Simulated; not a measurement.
# Sb6O4Li2, revPBE: a self-consistent calculation at fixed positions

Program: an electronic-structure code (development build), plane waves with its own PAW datasets. The cell is a known structure type with other elements put in, at an estimated volume, with no exact symmetry. It was generated, and needn't be a real material.

## Input

Lengths are in Å, energies in eV and positions fractional. Keys for the starting density, mixing and convergence are left out.

```yaml
crystal:
  lattice:
    - [-0.01182776, 0.00881335, 6.38736919]
    - [6.71752111, 0.0026466, -0.01240946]
    - [3.36687778, 5.54445862, -3.19219288]
  atoms:
    - { symbol: Sb, position: [0.516479, 0.978182, 0.515769] }
    - { symbol: Sb, position: [0.005202, 0.964132, 0.500792] }
    - { symbol: Sb, position: [0.985191, 0.503877, 0.495456] }
    - { symbol: Sb, position: [0.516146, 0.493289, 0.499244] }
    - { symbol: O, position: [0.109441, 0.237726, 0.187962] }
    - { symbol: O, position: [0.907925, 0.76676, 0.818015] }
    - { symbol: O, position: [0.408275, 0.385112, 0.820308] }
    - { symbol: O, position: [0.590388, 0.57891, 0.185526] }
    - { symbol: Sb, position: [0.978883, 0.019987, 0.974431] }
    - { symbol: Sb, position: [0.519357, 0.98562, 0.99116] }
    - { symbol: Li, position: [0.2639, 0.497343, 0.006919] }
    - { symbol: Li, position: [0.763934, 0.491583, 0.01289] }
kpoints:
  mp_grid: { grid: [3, 3, 3], shift: [0.0, 0.5, 0.0] }
magnetization:
  spin_polarized: false
scf:
  occupations: { method: gaussian, width: 0.2135 }
  lower_state_search: "off"
hamiltonian:
  pseudopotentials: { kind: paw }
  xc: revpbe
basis:
  ecutwfc: 420
```

## Result

- Free energy: -41627.0233 eV per cell, -3468.9186 eV per atom (its zero depends on the PAW datasets)
- Energy extrapolated to zero smearing: -41626.9769 eV per cell
- Valence electrons: 120
- k-points at the start of the run: 14
- Spin: not polarised

Electrons near each atom are the smooth valence density's integral over a sphere (radii in Å: Sb 1.40, O 0.95, Li 1.40). The spheres may overlap, only waves up to 11 Å⁻¹ are summed, and the values aren't ionic charges.

| Atom | Electrons |
|---|---|
| Sb 1 | 12.88 |
| Sb 2 | 12.87 |
| Sb 3 | 12.90 |
| Sb 4 | 12.89 |
| O 5 | 5.50 |
| O 6 | 5.55 |
| O 7 | 5.52 |
| O 8 | 5.57 |
| Sb 9 | 12.88 |
| Sb 10 | 12.91 |
| Li 11 | 2.71 |
| Li 12 | 2.64 |

Long-wave Fourier components of the smooth valence density, as its integral over the cell times exp(-iG·r), in electrons:

| h k l | d, Å | Re | Im |
|---|---|---|---|
| 0 1 1 | 5.748 | 12.6 | 0.31 |
| 0 1 0 | 5.744 | 11.5 | 2.58 |
| 0 0 1 | 5.548 | -11.1 | 3.05 |
| 1 0 0 | 5.542 | -0.32 | 5.86 |
| 1 0 -1 | 5.529 | 0.35 | -0.54 |
| 1 -1 -1 | 4.637 | 0.17 | 7.90 |
| 1 1 0 | 4.620 | -1.60 | 1.63 |
| 1 -1 0 | 3.561 | 15.8 | 0.60 |
| 1 -1 -2 | 3.555 | -16.2 | -1.14 |
| 1 1 1 | 3.555 | -16.2 | 0.66 |
| 1 1 -1 | 3.546 | 15.4 | 0.75 |
| 0 2 1 | 3.359 | -26.1 | -6.12 |
| 0 1 2 | 3.241 | 15.9 | 5.81 |
| 0 1 -1 | 3.239 | 15.9 | -8.20 |

This state isn't known to be the ground state.
